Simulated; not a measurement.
# Cs2Au2S2, r2SCAN: a self-consistent calculation at fixed positions

Program: an electronic-structure code (development build), plane waves with its own PAW datasets. The cell is a known structure type with other elements put in, at an estimated volume. It was generated, and needn't be a real material.

## Input

Lengths are in Å, energies in eV and positions fractional. Keys for the starting density, mixing and convergence are left out.

```yaml
crystal:
  lattice:
    - [3.570978, 4.29863, 0.0]
    - [3.570978, -4.29863, 0.0]
    - [0.0, 0.0, -6.83993]
  atoms:
    - { symbol: Cs, position: [0.3721, 0.6279, 0.75] }
    - { symbol: Cs, position: [0.6279, 0.3721, 0.25] }
    - { symbol: Au, position: [0.0, 0.0, 0.0] }
    - { symbol: Au, position: [0.0, 0.0, 0.5] }
    - { symbol: S, position: [0.8036, 0.1964, 0.75] }
    - { symbol: S, position: [0.1964, 0.8036, 0.25] }
kpoints:
  mp_grid: { grid: [4, 4, 3], shift: [0.5, 0.5, 0.5] }
magnetization:
  spin_polarized: false
scf:
  occupations: { method: gaussian, width: 0.2281 }
  lower_state_search: "off"
hamiltonian:
  pseudopotentials: { kind: paw }
  xc: r2scan
basis:
  ecutwfc: 500
```

## Result

- Free energy: -39515.8274 eV per cell, -6585.9712 eV per atom (its zero depends on the PAW datasets)
- Energy extrapolated to zero smearing: -39515.8274 eV per cell
- Valence electrons: 68
- k-points at the start of the run: 12
- Spin: not polarised

Electrons near each atom are the smooth valence density's integral over a sphere (radii in Å: Cs 1.40, Au 1.40, S 1.32). The spheres may overlap, only waves up to 11 Å⁻¹ are summed, and the values aren't ionic charges.

| Atom | Electrons |
|---|---|
| Cs 1 | 6.68 |
| Cs 2 | 6.68 |
| Au 3 | 17.86 |
| Au 4 | 17.86 |
| S 5 | 5.34 |
| S 6 | 5.34 |

Long-wave Fourier components of the smooth valence density, as its integral over the cell times exp(-iG·r), in electrons:

| h k l | d, Å | Re | Im |
|---|---|---|---|
| 0 1 0 | 5.494 | 27.2 | 0.00 |
| 1 0 0 | 5.494 | 27.2 | 0.00 |
| 1 -1 0 | 4.299 | 22.8 | 0.00 |
| 0 1 1 | 4.283 | 0.51 | 0.00 |
| 0 1 -1 | 4.283 | -0.51 | 0.00 |
| 1 0 1 | 4.283 | -0.51 | 0.00 |
| 1 0 -1 | 4.283 | 0.51 | 0.00 |
| 1 -1 1 | 3.640 | -12.5 | 0.00 |
| 1 -1 -1 | 3.640 | 12.5 | 0.00 |
| 1 1 0 | 3.571 | 41.3 | 0.00 |
| 0 0 2 | 3.420 | 11.9 | 0.00 |
| 0 1 2 | 2.903 | 25.1 | 0.00 |
| 0 1 -2 | 2.903 | 25.1 | 0.00 |
| 1 0 2 | 2.903 | 25.1 | 0.00 |

This state isn't known to be the ground state.
